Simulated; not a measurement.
# CoN6C6H3, r2SCAN: a self-consistent calculation at fixed positions

Program: an electronic-structure code (development build), plane waves with its own PAW datasets. The cell is disordered. It was generated, and needn't be a real material.

## Input

Lengths are in Å, energies in eV and positions fractional. Keys for the starting density, mixing and convergence are left out.

```yaml
crystal:
  lattice:
    - [6.334993, 0.797356, -0.465878]
    - [1.03185, 5.643715, 0.162674]
    - [0.163821, -0.754104, 6.443743]
  atoms:
    - { symbol: Co, position: [0.002511, 0.593167, 0.553835] }
    - { symbol: "N", position: [0.550657, 0.650727, 0.203408] }
    - { symbol: "N", position: [0.144674, 0.174881, 0.211186] }
    - { symbol: "N", position: [0.575226, 0.759879, 0.853546] }
    - { symbol: "N", position: [0.958231, 0.109829, 0.547139] }
    - { symbol: "N", position: [0.478952, 0.263612, 0.132826] }
    - { symbol: "N", position: [0.575699, 0.419679, 0.531485] }
    - { symbol: C, position: [0.911683, 0.434275, 0.949576] }
    - { symbol: C, position: [0.330622, 0.175071, 0.789142] }
    - { symbol: C, position: [0.335831, 0.842068, 0.511878] }
    - { symbol: C, position: [0.012072, 0.972079, 0.90178] }
    - { symbol: C, position: [0.641227, 0.988609, 0.404976] }
    - { symbol: C, position: [0.166386, 0.641646, 0.148825] }
    - { symbol: H, position: [0.332836, 0.231415, 0.471267] }
    - { symbol: H, position: [0.277562, 0.638692, 0.845103] }
    - { symbol: H, position: [0.921747, 0.978708, 0.238427] }
kpoints:
  mp_grid: { grid: [3, 4, 3], shift: [0.0, 0.5, 0.5] }
magnetization:
  spin_polarized: false
scf:
  occupations: { method: fermi_dirac, width: 0.026 }
  lower_state_search: "off"
hamiltonian:
  pseudopotentials: { kind: paw }
  xc: r2scan
basis:
  ecutwfc: 500
```

## Result

- Free energy: -8923.8639 eV per cell, -557.7415 eV per atom (its zero depends on the PAW datasets)
- Energy extrapolated to zero smearing: -8923.8458 eV per cell
- Valence electrons: 74
- k-points at the start of the run: 18
- Spin: not polarised

Electrons near each atom are the smooth valence density's integral over a sphere (radii in Å: Co 1.39, N 1.02, C 1.06, H 0.66). The spheres may overlap, only waves up to 11 Å⁻¹ are summed, and the values aren't ionic charges.

| Atom | Electrons |
|---|---|
| Co 1 | 15.60 |
| N 2 | 4.05 |
| N 3 | 4.09 |
| N 4 | 4.07 |
| N 5 | 4.11 |
| N 6 | 4.06 |
| N 7 | 4.06 |
| C 8 | 2.81 |
| C 9 | 2.82 |
| C 10 | 2.84 |
| C 11 | 2.84 |
| C 12 | 2.86 |
| C 13 | 2.85 |
| H 14 | 0.40 |
| H 15 | 0.40 |
| H 16 | 0.40 |

Long-wave Fourier components of the smooth valence density, as the integral over the cell of the density times exp(-iG·r), in electrons:

| h k l | d, Å | Re | Im |
|---|---|---|---|
| 0 0 1 | 6.463 | -12.9 | 0.56 |
| 1 0 0 | 6.106 | 8.44 | -3.46 |
| 0 1 0 | 5.466 | -8.71 | 4.88 |
| 1 1 0 | 4.844 | -7.77 | 0.85 |
| 1 0 -1 | 4.528 | -8.66 | -8.99 |
| 1 0 1 | 4.354 | -12.7 | 4.46 |
| 0 1 -1 | 4.317 | 10.5 | -2.89 |
| 1 1 -1 | 4.055 | 4.01 | -2.87 |
| 0 1 1 | 4.044 | 2.10 | -6.58 |
| 1 1 1 | 3.719 | 4.44 | -10.8 |
| 1 -1 0 | 3.582 | -2.86 | -5.04 |
| 0 0 2 | 3.232 | 11.6 | -10.0 |
| 1 -1 1 | 3.160 | 13.4 | 0.49 |
| 1 -1 -1 | 3.106 | 7.62 | 9.82 |

This state isn't known to be the ground state. Spin polarisation was switched off, and a magnetic state may lie much lower.
